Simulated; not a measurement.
# Pb2Ba, a composed functional: a self-consistent calculation at fixed positions

Program: an electronic-structure code (development build), plane waves with its own PAW datasets. The cell is a known structure type with other elements put in, then strained and with its atoms displaced. It was generated, and needn't be a real material.

## Input

Lengths are in Å, energies in eV and positions fractional. Keys for the starting density, mixing and convergence are left out.

```yaml
crystal:
  lattice:
    - [5.342686, 0.006016, 0.014161]
    - [-2.666133, 4.604154, -0.003445]
    - [0.013432, 0.003982, 5.112031]
  atoms:
    - { symbol: Pb, position: [0.348661, 0.688267, 0.521423] }
    - { symbol: Pb, position: [0.669152, 0.352323, 0.484412] }
    - { symbol: Ba, position: [0.965811, 0.990619, 0.985686] }
kpoints:
  mp_grid: { grid: [4, 4, 4], shift: [0.5, 0.5, 0.5] }
magnetization:
  spin_polarized: false
scf:
  occupations: { method: fermi_dirac, width: 0.0494 }
  lower_state_search: "off"
hamiltonian:
  pseudopotentials: { kind: paw }
  xc: { exchange: r2scan, correlation: pbe }
basis:
  ecutwfc: 500
```

## Result

- Free energy: -29803.2882 eV per cell, -9934.4294 eV per atom (its zero depends on the PAW datasets)
- Energy extrapolated to zero smearing: -29803.2728 eV per cell
- Valence electrons: 38
- k-points at the start of the run: 32
- Spin: not polarised

Electrons near each atom are the smooth valence density's integral over a sphere (radii in Å: Pb 1.40, Ba 1.40). The spheres may overlap, only waves up to 11 Å⁻¹ are summed, and the values aren't ionic charges.

| Atom | Electrons |
|---|---|
| Pb 1 | 12.04 |
| Pb 2 | 12.04 |
| Ba 3 | 7.31 |

Long-wave Fourier components of the smooth valence density, as its integral over the cell times exp(-iG·r), in electrons:

| h k l | d, Å | Re | Im |
|---|---|---|---|
| 0 0 1 | 5.112 | -15.5 | 0.98 |
| 1 0 0 | 4.626 | -5.49 | 1.90 |
| 1 -1 0 | 4.617 | -4.11 | 0.20 |
| 0 1 0 | 4.607 | -4.41 | 1.67 |
| 1 0 1 | 3.439 | 14.7 | 0.45 |
| 1 -1 1 | 3.433 | 10.3 | 1.35 |
| 0 1 1 | 3.425 | 10.7 | -0.35 |
| 1 0 -1 | 3.421 | 11.5 | 0.24 |
| 1 -1 -1 | 3.420 | 13.8 | 1.14 |
| 0 1 -1 | 3.420 | 14.1 | -1.22 |
| 2 -1 0 | 2.671 | 15.6 | 1.18 |
| 1 1 0 | 2.665 | 15.4 | -1.66 |
| 1 -2 0 | 2.660 | 15.4 | 2.83 |
| 0 0 2 | 2.556 | 14.3 | -0.02 |

This state isn't known to be the ground state.
